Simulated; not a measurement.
# W4Br4, r2SCAN0: a self-consistent calculation at fixed positions

Program: an electronic-structure code (development build), plane waves with its own PAW datasets. The cell is a known structure type with other elements put in, at an estimated volume. It was generated, and needn't be a real material.

## Input

Lengths are in Å, energies in eV and positions fractional. Keys for the starting density, mixing and convergence are left out.

```yaml
crystal:
  lattice:
    - [6.96609462, 0.0, 0.0]
    - [0.0, 6.40378865, 0.0]
    - [0.0, 0.0, 3.62698391]
  atoms:
    - { symbol: W, position: [0.175, 0.0, 0.25] }
    - { symbol: W, position: [0.825, 0.0, 0.75] }
    - { symbol: W, position: [0.675, 0.5, 0.75] }
    - { symbol: W, position: [0.325, 0.5, 0.25] }
    - { symbol: Br, position: [0.62, 0.2, 0.25] }
    - { symbol: Br, position: [0.38, 0.8, 0.75] }
    - { symbol: Br, position: [0.12, 0.3, 0.75] }
    - { symbol: Br, position: [0.88, 0.7, 0.25] }
kpoints:
  mp_grid: { grid: [2, 2, 3], shift: [0, 0, 0] }
magnetization:
  spin_polarized: false
scf:
  occupations: { method: fermi_dirac, width: 0.0117 }
hamiltonian:
  pseudopotentials: { kind: paw }
  xc: r2scan0
basis:
  ecutwfc: 500
```

## Result

The hybrid ran on the mesh above. Its free energy and density were then corrected to a 3×3×5 mesh, by adding the change that an r2SCAN run showed between the two meshes.

- Free energy: -52726.5984 eV per cell, -6590.8248 eV per atom (its zero depends on the PAW datasets)
- Valence electrons: 84
- k-points at the start of the run: 8
- Spin: not polarised

Electrons near each atom are the smooth valence density's integral over a sphere (radii in Å: W 1.40, Br 1.40). The spheres may overlap, only waves up to 11 Å⁻¹ are summed, and the values aren't ionic charges.

| Atom | Electrons |
|---|---|
| W 1 | 12.23 |
| W 2 | 12.23 |
| W 3 | 12.23 |
| W 4 | 12.23 |
| Br 5 | 6.34 |
| Br 6 | 6.34 |
| Br 7 | 6.34 |
| Br 8 | 6.34 |

Long-wave Fourier components of the smooth valence density, as its integral over the cell times exp(-iG·r), in electrons:

| h k l | d, Å | Re | Im |
|---|---|---|---|
| 1 1 0 | 4.714 | 15.0 | 0.00 |
| 1 -1 0 | 4.714 | 15.0 | 0.00 |
| 2 0 0 | 3.483 | -18.7 | 0.00 |
| 1 0 1 | 3.217 | -19.5 | 0.00 |
| 1 0 -1 | 3.217 | 19.5 | 0.00 |
| 0 2 0 | 3.202 | 21.3 | 0.00 |
| 2 1 0 | 3.060 | -10.6 | 0.00 |
| 2 -1 0 | 3.060 | 10.6 | 0.00 |
| 1 2 0 | 2.909 | 4.23 | 0.00 |
| 1 -2 0 | 2.909 | -4.23 | 0.00 |
| 1 1 1 | 2.875 | 7.01 | 0.00 |
| 1 1 -1 | 2.875 | -7.01 | 0.00 |
| 1 -1 1 | 2.875 | -7.01 | 0.00 |
| 1 -1 -1 | 2.875 | 7.01 | 0.00 |

This state isn't known to be the ground state.
